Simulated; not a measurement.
# Ru2Ga4, r2SCAN: a self-consistent calculation at fixed positions

Program: an electronic-structure code (development build), plane waves with its own PAW datasets. The cell is a known structure type with other elements put in, at an estimated volume. It was generated, and needn't be a real material.

## Input

Lengths are in Å, energies in eV and positions fractional. Keys for the starting density, mixing and convergence are left out.

```yaml
crystal:
  lattice:
    - [0.0, 4.782459, 0.0]
    - [0.0, -2.39123, 4.412676]
    - [4.157914, 2.39123, 0.0]
  atoms:
    - { symbol: Ru, position: [0.0, 0.0, 0.0] }
    - { symbol: Ru, position: [0.25, 0.5, 0.5] }
    - { symbol: Ga, position: [0.67, 0.0, 0.66] }
    - { symbol: Ga, position: [0.33, 0.0, 0.34] }
    - { symbol: Ga, position: [0.58, 0.5, 0.84] }
    - { symbol: Ga, position: [0.92, 0.5, 0.16] }
kpoints:
  mp_grid: { grid: [5, 4, 4], shift: [0.5, 0.5, 0.0] }
magnetization:
  spin_polarized: false
scf:
  occupations: { method: fermi_dirac }
  lower_state_search: "off"
hamiltonian:
  pseudopotentials: { kind: paw }
  xc: r2scan
basis:
  ecutwfc: 500
```

## Result

- Free energy: -26945.0318 eV per cell, -4490.8386 eV per atom (its zero depends on the PAW datasets)
- Energy extrapolated to zero smearing: -26945.0297 eV per cell
- Valence electrons: 84
- k-points at the start of the run: 40
- Spin: not polarised

Electrons near each atom are the smooth valence density's integral over a sphere (radii in Å: Ru 1.40, Ga 1.40). The spheres may overlap, only waves up to 11 Å⁻¹ are summed, and the values aren't ionic charges.

| Atom | Electrons |
|---|---|
| Ru 1 | 15.24 |
| Ru 2 | 15.24 |
| Ga 3 | 12.34 |
| Ga 4 | 12.34 |
| Ga 5 | 12.34 |
| Ga 6 | 12.34 |

Long-wave Fourier components of the smooth valence density, as its integral over the cell times exp(-iG·r), in electrons:

| h k l | d, Å | Re | Im |
|---|---|---|---|
| 1 0 0 | 3.752 | 1.76 | -1.76 |
| 1 0 1 | 3.752 | 1.76 | 1.76 |
| 1 -1 0 | 3.752 | 1.76 | 1.76 |
| 1 -1 1 | 3.752 | 1.76 | -1.76 |
| 1 1 0 | 2.399 | -0.09 | -0.09 |
| 1 1 1 | 2.399 | -0.09 | 0.09 |
| 1 -2 0 | 2.399 | -0.09 | 0.09 |
| 1 -2 1 | 2.399 | -0.09 | -0.09 |
| 1 0 2 | 2.314 | 22.6 | -22.6 |
| 1 0 -1 | 2.314 | 22.6 | 22.6 |
| 1 -1 2 | 2.314 | 22.6 | 22.6 |
| 1 -1 -1 | 2.314 | 22.6 | -22.6 |
| 0 2 0 | 2.206 | 43.2 | 0.00 |
| 2 0 1 | 2.102 | 41.1 | 0.00 |

This state isn't known to be the ground state.
